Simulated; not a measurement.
# Se3In2, BLYP: a self-consistent calculation at fixed positions

Program: an electronic-structure code (development build), plane waves with its own PAW datasets. The cell matches entry 1528774 of the Crystallography Open Database, at 1.025 times its volume per atom.

## Input

Lengths are in Å, energies in eV and positions fractional. Keys for the starting density, mixing and convergence are left out.

```yaml
crystal:
  lattice:
    - [2.04187049, 1.17887015, 9.8850026]
    - [-2.04187049, 1.17887015, 9.8850026]
    - [0.0, -2.35775038, 9.8850026]
  atoms:
    - { symbol: Se, position: [0.401, 0.401, 0.401] }
    - { symbol: Se, position: [0.599, 0.599, 0.599] }
    - { symbol: In, position: [0.222, 0.222, 0.222] }
    - { symbol: In, position: [0.778, 0.778, 0.778] }
    - { symbol: Se, position: [0.0, 0.0, 0.0] }
kpoints:
  mp_grid: { grid: [5, 5, 5], shift: [0.0, 0.0, 0.0] }
magnetization:
  spin_polarized: false
scf:
  occupations: { method: cold, width: 0.0873 }
  lower_state_search: "off"
hamiltonian:
  pseudopotentials: { kind: paw }
  xc: blyp
basis:
  ecutwfc: 420
```

## Result

- Free energy: -27667.5866 eV per cell, -5533.5173 eV per atom (its zero depends on the PAW datasets)
- Energy extrapolated to zero smearing: -27667.5849 eV per cell
- Valence electrons: 74
- k-points at the start of the run: 19
- Spin: not polarised

Electrons near each atom are the smooth valence density's integral over a sphere (radii in Å: Se 1.40, In 1.40). The spheres may overlap, only waves up to 11 Å⁻¹ are summed, and the values aren't ionic charges.

| Atom | Electrons |
|---|---|
| Se 1 | 14.94 |
| Se 2 | 14.94 |
| In 3 | 11.42 |
| In 4 | 11.42 |
| Se 5 | 14.69 |

Long-wave Fourier components of the smooth valence density, as its integral over the cell times exp(-iG·r), in electrons:

| h k l | d, Å | Re | Im |
|---|---|---|---|
| 1 1 1 | 9.885 | 12.0 | 0.00 |
| 2 2 2 | 4.942 | -19.0 | 0.00 |
| 0 1 0 | 3.512 | -4.54 | 0.00 |
| 1 0 0 | 3.512 | -4.54 | 0.00 |
| 0 0 1 | 3.512 | -4.54 | 0.00 |
| 0 1 1 | 3.440 | 3.60 | 0.00 |
| 1 0 1 | 3.440 | 3.60 | 0.00 |
| 1 1 0 | 3.440 | 3.60 | 0.00 |
| 3 3 3 | 3.295 | 10.1 | 0.00 |
| 1 2 1 | 3.192 | 5.44 | 0.00 |
| 1 1 2 | 3.192 | 5.44 | 0.00 |
| 2 1 1 | 3.192 | 5.44 | 0.00 |
| 1 2 2 | 3.038 | 44.6 | 0.00 |
| 2 1 2 | 3.038 | 44.6 | 0.00 |

This state isn't known to be the ground state.
